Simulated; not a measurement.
# Cs2Sn4H5, r2SCAN: a self-consistent calculation at fixed positions

Program: an electronic-structure code (development build), plane waves with its own PAW datasets. The cell is a crystal's, with a point defect. It was generated, and needn't be a real material.

## Input

Lengths are in Å, energies in eV and positions fractional. Keys for the starting density, mixing and convergence are left out.

```yaml
crystal:
  lattice:
    - [-0.043463, 4.817488, -0.035878]
    - [4.826131, -0.043463, -0.024426]
    - [2.434448, 2.450341, -8.682032]
  atoms:
    - { symbol: Cs, position: [0.889078, 0.088056, 0.745724] }
    - { symbol: Cs, position: [0.123988, 0.88021, 0.263553] }
    - { symbol: Sn, position: [0.693993, 0.45394, 0.084051] }
    - { symbol: Sn, position: [0.464744, 0.703701, 0.580128] }
    - { symbol: Sn, position: [0.294591, 0.559, 0.919797] }
    - { symbol: Sn, position: [0.542768, 0.315376, 0.398107] }
    - { symbol: H, position: [0.638157, 0.382507, 0.232783] }
    - { symbol: H, position: [0.374689, 0.605716, 0.759869] }
    - { symbol: H, position: [0.487211, 0.487376, 0.995261] }
    - { symbol: H, position: [0.485968, 0.032462, 0.512001] }
    - { symbol: H, position: [0.495216, 0.507662, 0.501499] }
kpoints:
  mp_grid: { grid: [4, 4, 2], shift: [0.0, 0.5, 0.5] }
magnetization:
  spin_polarized: false
scf:
  occupations: { method: fermi_dirac }
  lower_state_search: "off"
hamiltonian:
  pseudopotentials: { kind: paw }
  xc: r2scan
total_charge: -2
basis:
  ecutwfc: 500
```

## Result

- Free energy: -35560.2150 eV per cell, -3232.7468 eV per atom (its zero depends on the PAW datasets)
- Energy extrapolated to zero smearing: -35560.1895 eV per cell
- Valence electrons: 81
- k-points at the start of the run: 16
- Spin: not polarised

Electrons near each atom are the smooth valence density's integral over a sphere (radii in Å: Cs 1.40, Sn 1.40, H 0.66). The spheres may overlap, only waves up to 11 Å⁻¹ are summed, and the values aren't ionic charges.

| Atom | Electrons |
|---|---|
| Cs 1 | 6.82 |
| Cs 2 | 6.84 |
| Sn 3 | 13.35 |
| Sn 4 | 13.44 |
| Sn 5 | 13.37 |
| Sn 6 | 13.48 |
| H 7 | 1.19 |
| H 8 | 1.00 |
| H 9 | 1.17 |
| H 10 | 0.96 |
| H 11 | 1.11 |

Long-wave Fourier components of the smooth valence density, as its integral over the cell times exp(-iG·r), in electrons:

| h k l | d, Å | Re | Im |
|---|---|---|---|
| 0 0 1 | 8.651 | -0.85 | -1.64 |
| 0 1 1 | 4.660 | -22.0 | 1.54 |
| 1 0 1 | 4.658 | 19.2 | 1.46 |
| 0 1 0 | 4.636 | -21.5 | 1.98 |
| 1 0 0 | 4.622 | -23.3 | -0.22 |
| 0 0 2 | 4.325 | 10.3 | 1.36 |
| 1 0 2 | 3.724 | -5.63 | -0.68 |
| 0 1 2 | 3.720 | -7.84 | 1.48 |
| 0 1 -1 | 3.682 | -2.52 | -2.26 |
| 1 0 -1 | 3.670 | 3.53 | -1.76 |
| 1 -1 0 | 3.440 | 3.80 | -0.26 |
| 1 1 1 | 3.378 | 1.52 | -0.07 |
| 1 -1 1 | 3.200 | -26.7 | -0.38 |
| 1 -1 -1 | 3.193 | 24.4 | -0.16 |

This state isn't known to be the ground state.
